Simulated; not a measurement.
# Zn2Cl4Al3Li3Si3, PBE: a self-consistent calculation at fixed positions

Program: an electronic-structure code (development build), plane waves with its own PAW datasets. The cell is a stack of two films. It was generated, and needn't be a real material.

## Input

Lengths are in Å, energies in eV and positions fractional. Keys for the starting density, mixing and convergence are left out.

```yaml
crystal:
  lattice:
    - [4.072335, 0.091922, 0.062027]
    - [2.115772, 3.602123, 0.000561]
    - [0.357651, -0.202756, 22.894494]
  atoms:
    - { symbol: Zn, position: [0.198868, 0.8578, 0.114993] }
    - { symbol: Zn, position: [0.975361, 0.39682, 0.339653] }
    - { symbol: Cl, position: [0.554774, 0.16991, 0.062222] }
    - { symbol: Cl, position: [0.138417, 0.858975, 0.278365] }
    - { symbol: Cl, position: [0.903902, 0.500655, 0.167927] }
    - { symbol: Cl, position: [0.707091, 0.088006, 0.406265] }
    - { symbol: Al, position: [0.702801, 0.068172, 0.515984] }
    - { symbol: Al, position: [0.091897, 0.310186, 0.692864] }
    - { symbol: Al, position: [0.454753, 0.708963, 0.859054] }
    - { symbol: Li, position: [0.442772, 0.747393, 0.600853] }
    - { symbol: Li, position: [0.845805, 0.959508, 0.765754] }
    - { symbol: Li, position: [0.062735, 0.394891, 0.941038] }
    - { symbol: Si, position: [0.139504, 0.337452, 0.569714] }
    - { symbol: Si, position: [0.409873, 0.744441, 0.714826] }
    - { symbol: Si, position: [0.724958, 0.049818, 0.895152] }
kpoints:
  mp_grid: { grid: [5, 5, 1], shift: [0.5, 0.0, 0.5] }
magnetization:
  spin_polarized: false
scf:
  occupations: { method: fermi_dirac }
  lower_state_search: "off"
hamiltonian:
  pseudopotentials: { kind: paw }
  xc: pbe
basis:
  ecutwfc: 420
```

## Result

- Free energy: -15093.1807 eV per cell, -1006.2120 eV per atom (its zero depends on the PAW datasets)
- Energy extrapolated to zero smearing: -15093.1224 eV per cell
- Valence electrons: 82
- k-points at the start of the run: 13
- Spin: not polarised

Electrons near each atom are the smooth valence density's integral over a sphere (radii in Å: Zn 1.40, Cl 1.28, Al 1.40, Li 1.40, Si 1.40). The spheres may overlap, only waves up to 11 Å⁻¹ are summed, and the values aren't ionic charges.

| Atom | Electrons |
|---|---|
| Zn 1 | 10.76 |
| Zn 2 | 10.81 |
| Cl 3 | 6.16 |
| Cl 4 | 6.14 |
| Cl 5 | 6.15 |
| Cl 6 | 6.17 |
| Al 7 | 1.94 |
| Al 8 | 2.32 |
| Al 9 | 2.02 |
| Li 10 | 3.03 |
| Li 11 | 2.87 |
| Li 12 | 2.66 |
| Si 13 | 3.34 |
| Si 14 | 3.58 |
| Si 15 | 3.36 |

Long-wave Fourier components of the smooth valence density, as its integral over the cell times exp(-iG·r), in electrons:

| h k l | d, Å | Re | Im |
|---|---|---|---|
| 0 0 1 | 22.884 | 2.67 | -18.3 |
| 0 0 2 | 11.442 | -5.81 | -3.73 |
| 0 0 3 | 7.628 | 4.27 | -10.0 |
| 0 0 4 | 5.721 | -19.8 | -9.94 |
| 0 0 5 | 4.577 | -13.7 | 15.1 |
| 0 0 6 | 3.814 | -5.72 | 2.72 |
| 1 1 0 | 3.601 | 2.35 | -4.58 |
| 1 1 1 | 3.568 | 0.27 | 1.14 |
| 0 1 0 | 3.553 | 3.96 | -0.30 |
| 1 1 -1 | 3.547 | 10.1 | 3.82 |
| 0 1 -1 | 3.521 | 5.70 | 2.64 |
| 0 1 1 | 3.501 | 3.21 | 7.09 |
| 1 0 0 | 3.463 | 12.9 | -2.80 |
| 1 1 2 | 3.454 | -5.18 | -0.04 |

This state isn't known to be the ground state.
